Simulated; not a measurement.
# Ta6Cs2, r2SCAN: a self-consistent calculation at fixed positions

Program: an electronic-structure code (development build), plane waves with its own PAW datasets. The cell is a known structure type with other elements put in, at an estimated volume. It was generated, and needn't be a real material.

## Input

Lengths are in Å, energies in eV and positions fractional. Keys for the starting density, mixing and convergence are left out.

```yaml
crystal:
  lattice:
    - [5.747284, 0.0, 0.0]
    - [0.0, 5.747284, 0.0]
    - [0.0, 0.0, 5.747284]
  atoms:
    - { symbol: Ta, position: [0.25, 0.0, 0.5] }
    - { symbol: Ta, position: [0.5, 0.75, 0.0] }
    - { symbol: Ta, position: [0.75, 0.0, 0.5] }
    - { symbol: Ta, position: [0.5, 0.25, 0.0] }
    - { symbol: Ta, position: [0.0, 0.5, 0.75] }
    - { symbol: Ta, position: [0.0, 0.5, 0.25] }
    - { symbol: Cs, position: [0.0, 0.0, 0.0] }
    - { symbol: Cs, position: [0.5, 0.5, 0.5] }
kpoints:
  mp_grid: { grid: [3, 3, 3], shift: [0.5, 0.5, 0.5] }
magnetization:
  spin_polarized: false
scf:
  occupations: { method: fermi_dirac }
  lower_state_search: "off"
hamiltonian:
  pseudopotentials: { kind: paw }
  xc: r2scan
basis:
  ecutwfc: 500
```

## Result

- Free energy: -71021.9396 eV per cell, -8877.7425 eV per atom (its zero depends on the PAW datasets)
- Energy extrapolated to zero smearing: -71021.7954 eV per cell
- Valence electrons: 96
- k-points at the start of the run: 4
- Spin: not polarised

Electrons near each atom are the smooth valence density's integral over a sphere (radii in Å: Ta 1.40, Cs 1.40). The spheres may overlap, only waves up to 11 Å⁻¹ are summed, and the values aren't ionic charges.

| Atom | Electrons |
|---|---|
| Ta 1 | 10.94 |
| Ta 2 | 10.94 |
| Ta 3 | 10.94 |
| Ta 4 | 10.94 |
| Ta 5 | 10.94 |
| Ta 6 | 10.94 |
| Cs 7 | 6.84 |
| Cs 8 | 6.84 |

Long-wave Fourier components of the smooth valence density, as its integral over the cell times exp(-iG·r), in electrons:

| h k l | d, Å | Re | Im |
|---|---|---|---|
| 0 1 1 | 4.064 | -8.05 | 0.00 |
| 0 1 -1 | 4.064 | -8.05 | 0.00 |
| 1 0 1 | 4.064 | -8.05 | 0.00 |
| 1 0 -1 | 4.064 | -8.05 | 0.00 |
| 1 1 0 | 4.064 | -8.05 | 0.00 |
| 1 -1 0 | 4.064 | -8.05 | 0.00 |
| 0 0 2 | 2.874 | 17.7 | 0.00 |
| 0 2 0 | 2.874 | 17.7 | 0.00 |
| 2 0 0 | 2.874 | 17.7 | 0.00 |
| 0 1 2 | 2.570 | 20.9 | 0.00 |
| 0 1 -2 | 2.570 | 20.9 | 0.00 |
| 0 2 1 | 2.570 | -20.9 | 0.00 |
| 0 2 -1 | 2.570 | -20.9 | 0.00 |
| 1 0 2 | 2.570 | -20.9 | 0.00 |

This state isn't known to be the ground state.
